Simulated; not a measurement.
# O4ITmBi2, PBE +U: a self-consistent calculation at fixed positions

Program: an electronic-structure code (development build), plane waves with its own PAW datasets. The cell is a known structure type with other elements put in, then strained and with its atoms displaced. It was generated, and needn't be a real material.

## Input

Lengths are in Å, energies in eV and positions fractional. Keys for the starting density, mixing and convergence are left out.

```yaml
crystal:
  lattice:
    - [3.971001, 0.002313, 0.003742]
    - [0.002313, 3.938901, -0.006943]
    - [0.00907, -0.016827, 9.655708]
  atoms:
    - { symbol: O, position: [0.485544, 0.984087, 0.847536], spin: 0.0 }
    - { symbol: O, position: [0.003602, 0.478676, 0.848834], spin: 0.0 }
    - { symbol: O, position: [0.511347, 0.003286, 0.146711], spin: 0.0 }
    - { symbol: O, position: [0.022354, 0.486034, 0.149107], spin: 0.0 }
    - { symbol: I, position: [0.990549, 0.960883, 0.492375], spin: 0.0 }
    - { symbol: Tm, position: [0.994704, 0.985757, 0.995647], spin: 2.0 }
    - { symbol: Bi, position: [0.495156, 0.485829, 0.73057], spin: 0.0 }
    - { symbol: Bi, position: [0.50686, 0.491215, 0.258055], spin: 0.0 }
kpoints:
  mp_grid: { grid: [5, 5, 2], shift: [0.0, 0.0, 0.5] }
magnetization:
  spin_polarized: true
scf:
  occupations: { method: fermi_dirac }
hamiltonian:
  pseudopotentials: { kind: paw }
  xc: pbe
  hubbard:
    projectors: all-electron-ortho-atomic
    sites: [{ species: Tm, l: f, u: 6.98, j: 0.71 }]
    double_counting: amf
total_charge: 1
basis:
  ecutwfc: 420
```

## Result

- Free energy: -47505.6729 eV per cell, -5938.2091 eV per atom (its zero depends on the PAW datasets)
- Energy extrapolated to zero smearing: -47505.6006 eV per cell
- Valence electrons: 93
- k-points at the start of the run: 25
- Spin: collinear, with every site's spin moment under 0.01 μB

Electrons near each atom are the smooth valence density's integral over a sphere (radii in Å: O 0.95, I 1.40, Tm 1.40, Bi 1.40). The spheres may overlap, only waves up to 11 Å⁻¹ are summed, and the values aren't ionic charges.

| Atom | Electrons |
|---|---|
| O 1 | 5.60 |
| O 2 | 5.60 |
| O 3 | 5.61 |
| O 4 | 5.61 |
| I 5 | 14.97 |
| Tm 6 | 20.51 |
| Bi 7 | 12.59 |
| Bi 8 | 12.65 |

Eigenvalues of the Hubbard occupation matrices (spin up; spin down):

- Tm 6 4f: 0.01 1.00 1.00 1.00 1.00 1.00 1.00; 0.01 1.00 1.00 1.00 1.00 1.00 1.00

Long-wave Fourier components of the smooth valence density, as its integral over the cell times exp(-iG·r), in electrons:

| h k l | d, Å | Re | Im |
|---|---|---|---|
| 0 0 1 | 9.656 | 17.2 | -0.08 |
| 0 0 2 | 4.828 | 3.93 | 0.63 |
| 1 0 0 | 3.971 | 10.4 | 0.52 |
| 0 1 0 | 3.939 | 10.1 | 2.44 |
| 1 0 1 | 3.675 | 8.09 | -0.72 |
| 1 0 -1 | 3.670 | 6.30 | -0.59 |
| 0 1 -1 | 3.652 | 7.43 | -1.69 |
| 0 1 1 | 3.643 | 7.65 | -1.53 |
| 0 0 3 | 3.219 | -7.99 | -0.38 |
| 1 0 2 | 3.070 | 41.6 | 4.35 |
| 1 0 -2 | 3.064 | 41.5 | -1.79 |
| 0 1 -2 | 3.057 | 42.0 | 2.34 |
| 0 1 2 | 3.047 | 40.3 | 8.02 |
| 1 1 0 | 2.798 | 21.3 | 4.95 |

This state isn't known to be the ground state. An open f shell has many self-consistent states, and a run often ends in a higher one.
